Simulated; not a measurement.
# Cl8Na4Ti2I, a composed functional: a self-consistent calculation at fixed positions

Program: an electronic-structure code (development build), plane waves with its own PAW datasets. The cell is a crystal's, with a point defect. It was generated, and needn't be a real material.

## Input

Lengths are in Å, energies in eV and positions fractional. Keys for the starting density, mixing and convergence are left out.

```yaml
crystal:
  lattice:
    - [7.167907, -0.059952, 0.013761]
    - [-0.103538, 12.31212, -0.093306]
    - [0.007643, -0.03001, 4.018799]
  atoms:
    - { symbol: Cl, position: [0.236119, 0.546854, 0.000754] }
    - { symbol: Cl, position: [0.761801, 0.452247, 0.99656] }
    - { symbol: Cl, position: [0.736893, 0.956604, 0.008122] }
    - { symbol: Cl, position: [0.260449, 0.04509, 0.998773] }
    - { symbol: Cl, position: [0.122033, 0.30444, 0.479579] }
    - { symbol: Cl, position: [0.86988, 0.695406, 0.49795] }
    - { symbol: Cl, position: [0.618668, 0.194182, 0.503696] }
    - { symbol: Cl, position: [0.370527, 0.802721, 0.494178] }
    - { symbol: Na, position: [0.418375, 0.32141, 0.020802] }
    - { symbol: Na, position: [0.575207, 0.679773, 0.010521] }
    - { symbol: Na, position: [0.91655, 0.180545, 0.990303] }
    - { symbol: Na, position: [0.074672, 0.817453, 0.017226] }
    - { symbol: Ti, position: [0.999224, 0.496996, 0.497957] }
    - { symbol: Ti, position: [0.506339, 0.998386, 0.493627] }
    - { symbol: I, position: [0.546424, 0.49027, 0.679869] }
kpoints:
  mp_grid: { grid: [3, 2, 5], shift: [0.0, 0.5, 0.0] }
magnetization:
  spin_polarized: false
scf:
  occupations: { method: fermi_dirac, width: 0.0179 }
  lower_state_search: "off"
hamiltonian:
  pseudopotentials: { kind: paw }
  xc: { exchange: { slater: 0.44, rpbe: 0.56 }, correlation: pbe }
basis:
  ecutwfc: 420
```

## Result

- Free energy: -26736.7811 eV per cell, -1782.4521 eV per atom (its zero depends on the PAW datasets)
- Energy extrapolated to zero smearing: -26736.7591 eV per cell
- Valence electrons: 133
- k-points at the start of the run: 15
- Spin: not polarised

Electrons near each atom are the smooth valence density's integral over a sphere (radii in Å: Cl 1.28, Na 1.40, Ti 1.40, I 1.40). The spheres may overlap, only waves up to 11 Å⁻¹ are summed, and the values aren't ionic charges.

| Atom | Electrons |
|---|---|
| Cl 1 | 6.24 |
| Cl 2 | 6.60 |
| Cl 3 | 6.19 |
| Cl 4 | 6.18 |
| Cl 5 | 6.21 |
| Cl 6 | 6.21 |
| Cl 7 | 6.21 |
| Cl 8 | 6.20 |
| Na 9 | 8.31 |
| Na 10 | 8.31 |
| Na 11 | 8.16 |
| Na 12 | 8.17 |
| Ti 13 | 10.58 |
| Ti 14 | 10.55 |
| I 15 | 15.59 |

Long-wave Fourier components of the smooth valence density, as its integral over the cell times exp(-iG·r), in electrons:

| h k l | d, Å | Re | Im |
|---|---|---|---|
| 0 1 0 | 12.310 | -16.5 | -1.08 |
| 1 0 0 | 7.167 | -14.8 | 4.78 |
| 1 -1 0 | 6.239 | -2.40 | -4.20 |
| 0 2 0 | 6.155 | 16.0 | 2.06 |
| 1 1 0 | 6.149 | -1.48 | -2.88 |
| 1 -2 0 | 4.708 | -21.6 | 5.29 |
| 1 2 0 | 4.631 | -4.21 | 3.31 |
| 0 3 0 | 4.103 | -11.6 | -3.34 |
| 0 0 1 | 4.018 | 6.23 | 8.03 |
| 0 1 -1 | 3.837 | 3.95 | 11.0 |
| 0 1 1 | 3.803 | 6.34 | -10.3 |
| 1 -3 0 | 3.587 | -20.3 | -4.51 |
| 2 0 0 | 3.584 | 24.4 | -6.44 |
| 1 3 0 | 3.536 | -19.2 | -1.88 |

This state isn't known to be the ground state.
